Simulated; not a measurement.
# Ba2S6, r2SCAN: a self-consistent calculation at fixed positions

Program: an electronic-structure code (development build), plane waves with its own PAW datasets. The cell is a known structure type with other elements put in, at an estimated volume, with no exact symmetry. It was generated, and needn't be a real material.

## Input

Lengths are in Å, energies in eV and positions fractional. Keys for the starting density, mixing and convergence are left out.

```yaml
crystal:
  lattice:
    - [7.16510096, 0.19178934, 0.05966633]
    - [0.19178934, 7.22349928, 0.07449621]
    - [0.03482786, 0.04348351, 4.20577837]
  atoms:
    - { symbol: Ba, position: [0.989834, 0.993198, 0.046209] }
    - { symbol: Ba, position: [0.509576, 0.506781, 0.022728] }
    - { symbol: S, position: [0.199548, 0.688907, 0.485025] }
    - { symbol: S, position: [0.680721, 0.832186, 0.54877] }
    - { symbol: S, position: [0.798998, 0.305977, 0.502016] }
    - { symbol: S, position: [0.317482, 0.1904, 0.510705] }
    - { symbol: S, position: [0.030493, 0.482277, 0.258591] }
    - { symbol: S, position: [0.484718, 0.99099, 0.832243] }
kpoints:
  mp_grid: { grid: [3, 3, 4], shift: [0.5, 0.0, 0.5] }
magnetization:
  spin_polarized: false
scf:
  occupations: { method: fermi_dirac, width: 0.0971 }
  lower_state_search: "off"
hamiltonian:
  pseudopotentials: { kind: paw }
  xc: r2scan
basis:
  ecutwfc: 500
```

## Result

- Free energy: -17372.9819 eV per cell, -2171.6227 eV per atom (its zero depends on the PAW datasets)
- Energy extrapolated to zero smearing: -17372.9789 eV per cell
- Valence electrons: 56
- k-points at the start of the run: 18
- Spin: not polarised

Electrons near each atom are the smooth valence density's integral over a sphere (radii in Å: Ba 1.40, S 1.32). The spheres may overlap, only waves up to 11 Å⁻¹ are summed, and the values aren't ionic charges.

| Atom | Electrons |
|---|---|
| Ba 1 | 7.31 |
| Ba 2 | 7.32 |
| S 3 | 5.26 |
| S 4 | 5.34 |
| S 5 | 5.19 |
| S 6 | 5.21 |
| S 7 | 5.16 |
| S 8 | 5.29 |

Long-wave Fourier components of the smooth valence density, as its integral over the cell times exp(-iG·r), in electrons:

| h k l | d, Å | Re | Im |
|---|---|---|---|
| 0 1 0 | 7.215 | 0.77 | -0.02 |
| 1 0 0 | 7.157 | -1.24 | -0.50 |
| 1 1 0 | 5.221 | 2.11 | 0.45 |
| 1 -1 0 | 4.951 | 0.95 | 1.67 |
| 0 0 1 | 4.205 | -3.39 | -1.67 |
| 0 1 1 | 3.665 | 0.43 | 7.06 |
| 1 0 1 | 3.651 | -2.59 | -6.75 |
| 0 2 0 | 3.607 | 6.15 | 1.52 |
| 0 1 -1 | 3.602 | 2.04 | -5.11 |
| 1 0 -1 | 3.601 | 0.06 | 7.72 |
| 2 0 0 | 3.578 | 5.15 | -0.65 |
| 1 1 1 | 3.317 | 8.37 | -3.36 |
| 1 2 0 | 3.292 | -7.80 | 0.87 |
| 2 1 0 | 3.276 | 7.39 | 2.80 |

This state isn't known to be the ground state.
